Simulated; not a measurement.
# As4KBrC6, PBE with spin-orbit coupling: a self-consistent calculation at fixed positions

Program: an electronic-structure code (development build), plane waves with its own PAW datasets. The cell is a known structure type with other elements put in, then strained and with its atoms displaced. It was generated, and needn't be a real material.

## Input

Lengths are in Å, energies in eV and positions fractional. Keys for the starting density, mixing and convergence are left out.

```yaml
crystal:
  lattice:
    - [5.223943, 0.019714, 0.017533]
    - [-2.594898, 4.480688, -0.051674]
    - [0.029687, -0.08389, 8.989146]
  atoms:
    - { symbol: As, position: [0.323547, 0.665457, 0.290065] }
    - { symbol: As, position: [0.64539, 0.311689, 0.290025] }
    - { symbol: As, position: [0.312539, 0.647777, 0.706253] }
    - { symbol: As, position: [0.692607, 0.343277, 0.705939] }
    - { symbol: K, position: [0.019594, 0.015773, 0.017492] }
    - { symbol: Br, position: [0.007638, 0.022634, 0.493401] }
    - { symbol: C, position: [0.509161, 0.528568, 0.189421] }
    - { symbol: C, position: [0.976351, 0.488795, 0.177962] }
    - { symbol: C, position: [0.470204, 0.987659, 0.200685] }
    - { symbol: C, position: [0.494435, 0.494069, 0.818242] }
    - { symbol: C, position: [0.482302, 0.97501, 0.817752] }
    - { symbol: C, position: [0.010569, 0.512244, 0.801205] }
kpoints:
  mp_grid: { grid: [4, 4, 2], shift: [0.0, 0.0, 0.5] }
magnetization:
  noncollinear: true
  spin_orbit: true
scf:
  occupations: { method: fermi_dirac }
hamiltonian:
  pseudopotentials: { kind: paw_fr }
  xc: pbe
basis:
  ecutwfc: 420
```

## Result

- Free energy: -25225.7530 eV per cell, -2102.1461 eV per atom (its zero depends on the PAW datasets)
- Energy extrapolated to zero smearing: -25225.6118 eV per cell
- Valence electrons: 100
- k-points at the start of the run: 16
- Spin: spinor wavefunctions, with every site's spin moment under 0.01 μB

Electrons near each atom are the smooth valence density's integral over a sphere (radii in Å: As 1.40, K 1.40, Br 1.40, C 1.06). The spheres may overlap, only waves up to 11 Å⁻¹ are summed, and the values aren't ionic charges.

| Atom | Electrons |
|---|---|
| As 1 | 15.51 |
| As 2 | 15.36 |
| As 3 | 15.59 |
| As 4 | 15.10 |
| K 5 | 7.86 |
| Br 6 | 5.99 |
| C 7 | 3.93 |
| C 8 | 3.77 |
| C 9 | 4.30 |
| C 10 | 3.74 |
| C 11 | 3.73 |
| C 12 | 4.36 |

Long-wave Fourier components of the smooth valence density, as its integral over the cell times exp(-iG·r), in electrons:

| h k l | d, Å | Re | Im |
|---|---|---|---|
| 0 0 1 | 8.988 | -4.32 | -1.40 |
| 1 0 0 | 4.530 | -16.8 | -2.80 |
| 1 -1 0 | 4.500 | -21.0 | 0.43 |
| 0 0 2 | 4.494 | -44.0 | -1.95 |
| 0 1 0 | 4.490 | -19.8 | -1.30 |
| 1 0 -1 | 4.051 | 5.80 | -3.70 |
| 1 -1 1 | 4.049 | 5.22 | -2.08 |
| 0 1 -1 | 4.047 | 6.11 | 4.85 |
| 1 0 1 | 4.040 | 4.21 | 2.77 |
| 1 -1 -1 | 4.000 | 7.50 | 0.74 |
| 0 1 1 | 3.986 | 5.20 | -3.45 |
| 0 1 -2 | 3.207 | 29.9 | -2.46 |
| 1 -1 2 | 3.205 | 31.6 | 0.05 |
| 1 0 -2 | 3.196 | 27.0 | 3.68 |

This state isn't known to be the ground state.
